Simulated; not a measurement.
# Pd6Pb4As2, a composed functional: a self-consistent calculation at fixed positions

Program: an electronic-structure code (development build), plane waves with its own PAW datasets. The cell is disordered. It was generated, and needn't be a real material.

## Input

Lengths are in Å, energies in eV and positions fractional. Keys for the starting density, mixing and convergence are left out.

```yaml
crystal:
  lattice:
    - [6.510663, -1.333141, 0.004857]
    - [-1.077971, 6.749683, 0.366223]
    - [0.0014, 0.653498, 6.240697]
  atoms:
    - { symbol: Pd, position: [0.438298, 0.785477, 0.300565] }
    - { symbol: Pd, position: [0.088556, 0.075578, 0.486631] }
    - { symbol: Pb, position: [0.01135, 0.681544, 0.382255] }
    - { symbol: Pb, position: [0.951094, 0.540838, 0.826622] }
    - { symbol: Pb, position: [0.391175, 0.081234, 0.82749] }
    - { symbol: Pb, position: [0.422491, 0.684261, 0.751937] }
    - { symbol: As, position: [0.695773, 0.323283, 0.53376] }
    - { symbol: As, position: [0.491646, 0.317109, 0.179413] }
    - { symbol: Pd, position: [0.000238, 0.140663, 0.879509] }
    - { symbol: Pd, position: [0.768201, 0.136692, 0.221783] }
    - { symbol: Pd, position: [0.168937, 0.428831, 0.171982] }
    - { symbol: Pd, position: [0.741564, 0.728676, 0.058368] }
kpoints:
  mp_grid: { grid: [3, 3, 3], shift: [0.0, 0.5, 0.0] }
magnetization:
  spin_polarized: false
scf:
  occupations: { method: gaussian, width: 0.1522 }
  lower_state_search: "off"
hamiltonian:
  pseudopotentials: { kind: paw }
  xc: { exchange: r2scan, correlation: pbesol }
basis:
  ecutwfc: 500
```

## Result

- Free energy: -99444.0905 eV per cell, -8287.0075 eV per atom (its zero depends on the PAW datasets)
- Energy extrapolated to zero smearing: -99444.0503 eV per cell
- Valence electrons: 194
- k-points at the start of the run: 14
- Spin: not polarised

Electrons near each atom are the smooth valence density's integral over a sphere (radii in Å: Pd 1.40, Pb 1.40, As 1.40). The spheres may overlap, only waves up to 11 Å⁻¹ are summed, and the values aren't ionic charges.

| Atom | Electrons |
|---|---|
| Pd 1 | 17.30 |
| Pd 2 | 17.19 |
| Pb 3 | 12.18 |
| Pb 4 | 12.17 |
| Pb 5 | 12.07 |
| Pb 6 | 12.03 |
| As 7 | 14.17 |
| As 8 | 14.03 |
| Pd 9 | 17.25 |
| Pd 10 | 17.34 |
| Pd 11 | 17.39 |
| Pd 12 | 17.30 |

Long-wave Fourier components of the smooth valence density, as its integral over the cell times exp(-iG·r), in electrons:

| h k l | d, Å | Re | Im |
|---|---|---|---|
| 0 1 0 | 6.325 | -0.18 | -12.9 |
| 1 0 0 | 6.216 | 9.34 | 5.15 |
| 0 0 1 | 6.194 | 11.1 | -26.2 |
| 1 -1 0 | 5.513 | -2.33 | 13.5 |
| 0 1 1 | 4.826 | -7.15 | 7.19 |
| 1 0 1 | 4.473 | 3.96 | 17.2 |
| 1 -1 -1 | 4.351 | -0.74 | 13.6 |
| 1 0 -1 | 4.307 | -8.91 | -3.35 |
| 0 1 -1 | 4.111 | -8.29 | -5.50 |
| 1 -1 1 | 3.918 | 29.0 | 19.4 |
| 1 1 0 | 3.811 | 5.92 | -12.6 |
| 1 1 1 | 3.433 | -2.36 | 7.87 |
| 1 -2 0 | 3.335 | 24.1 | 8.92 |
| 2 -1 0 | 3.287 | 25.9 | -0.15 |

This state isn't known to be the ground state.
